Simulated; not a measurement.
# O6Bi2Ag2, PBE: a self-consistent calculation at fixed positions

Program: an electronic-structure code (development build), plane waves with its own PAW datasets. The cell matches entry 1509237 of the Crystallography Open Database, at 0.974 times its volume per atom.

## Input

Lengths are in Å, energies in eV and positions fractional. Keys for the starting density, mixing and convergence are left out.

```yaml
crystal:
  lattice:
    - [5.591912, 0.0, 0.0]
    - [-2.795956, 4.842738, 0.0]
    - [0.0, -3.228489, 5.325917]
  atoms:
    - { symbol: O, position: [0.5375, 0.479, 0.7815] }
    - { symbol: O, position: [0.3025, 0.84, 0.7815] }
    - { symbol: O, position: [0.9415, 0.244, 0.7815] }
    - { symbol: O, position: [0.4625, 0.521, 0.2185] }
    - { symbol: O, position: [0.6975, 0.16, 0.2185] }
    - { symbol: O, position: [0.0585, 0.756, 0.2185] }
    - { symbol: Bi, position: [0.3404, 0.6808, 0.0212] }
    - { symbol: Bi, position: [0.6596, 0.3192, 0.9788] }
    - { symbol: Ag, position: [0.1312, 0.2624, 0.3936] }
    - { symbol: Ag, position: [0.8688, 0.7376, 0.6064] }
kpoints:
  mp_grid: { grid: [4, 4, 4], shift: [0.0, 0.0, 0.5] }
magnetization:
  spin_polarized: false
scf:
  occupations: { method: fermi_dirac }
  lower_state_search: "off"
hamiltonian:
  pseudopotentials: { kind: paw }
  xc: pbe
basis:
  ecutwfc: 420
```

## Result

- Free energy: -43369.1723 eV per cell, -4336.9172 eV per atom (its zero depends on the PAW datasets)
- Energy extrapolated to zero smearing: -43369.1523 eV per cell
- Valence electrons: 104
- k-points at the start of the run: 12
- Spin: not polarised

Electrons near each atom are the smooth valence density's integral over a sphere (radii in Å: O 0.95, Bi 1.40, Ag 1.40). The spheres may overlap, only waves up to 11 Å⁻¹ are summed, and the values aren't ionic charges.

| Atom | Electrons |
|---|---|
| O 1 | 5.66 |
| O 2 | 5.66 |
| O 3 | 5.66 |
| O 4 | 5.66 |
| O 5 | 5.66 |
| O 6 | 5.66 |
| Bi 7 | 13.22 |
| Bi 8 | 13.22 |
| Ag 9 | 17.87 |
| Ag 10 | 17.87 |

Long-wave Fourier components of the smooth valence density, as its integral over the cell times exp(-iG·r), in electrons:

| h k l | d, Å | Re | Im |
|---|---|---|---|
| 0 0 1 | 5.326 | 3.74 | 0.00 |
| 1 0 0 | 4.635 | 5.85 | 0.00 |
| 1 -1 0 | 4.635 | 5.85 | 0.00 |
| 0 1 -1 | 4.635 | 5.85 | 0.00 |
| 0 1 0 | 4.141 | -15.2 | 0.00 |
| 1 0 -1 | 4.141 | -15.2 | 0.00 |
| 1 -1 1 | 4.141 | -15.2 | 0.00 |
| 1 0 1 | 3.082 | -33.3 | 0.00 |
| 1 -1 -1 | 3.082 | -33.3 | 0.00 |
| 0 1 -2 | 3.082 | -33.3 | 0.00 |
| 2 -1 0 | 2.796 | 26.7 | 0.00 |
| 1 1 -1 | 2.796 | 26.7 | 0.00 |
| 1 -2 1 | 2.796 | 26.7 | 0.00 |
| 0 1 1 | 2.667 | -15.3 | 0.00 |

This state isn't known to be the ground state.
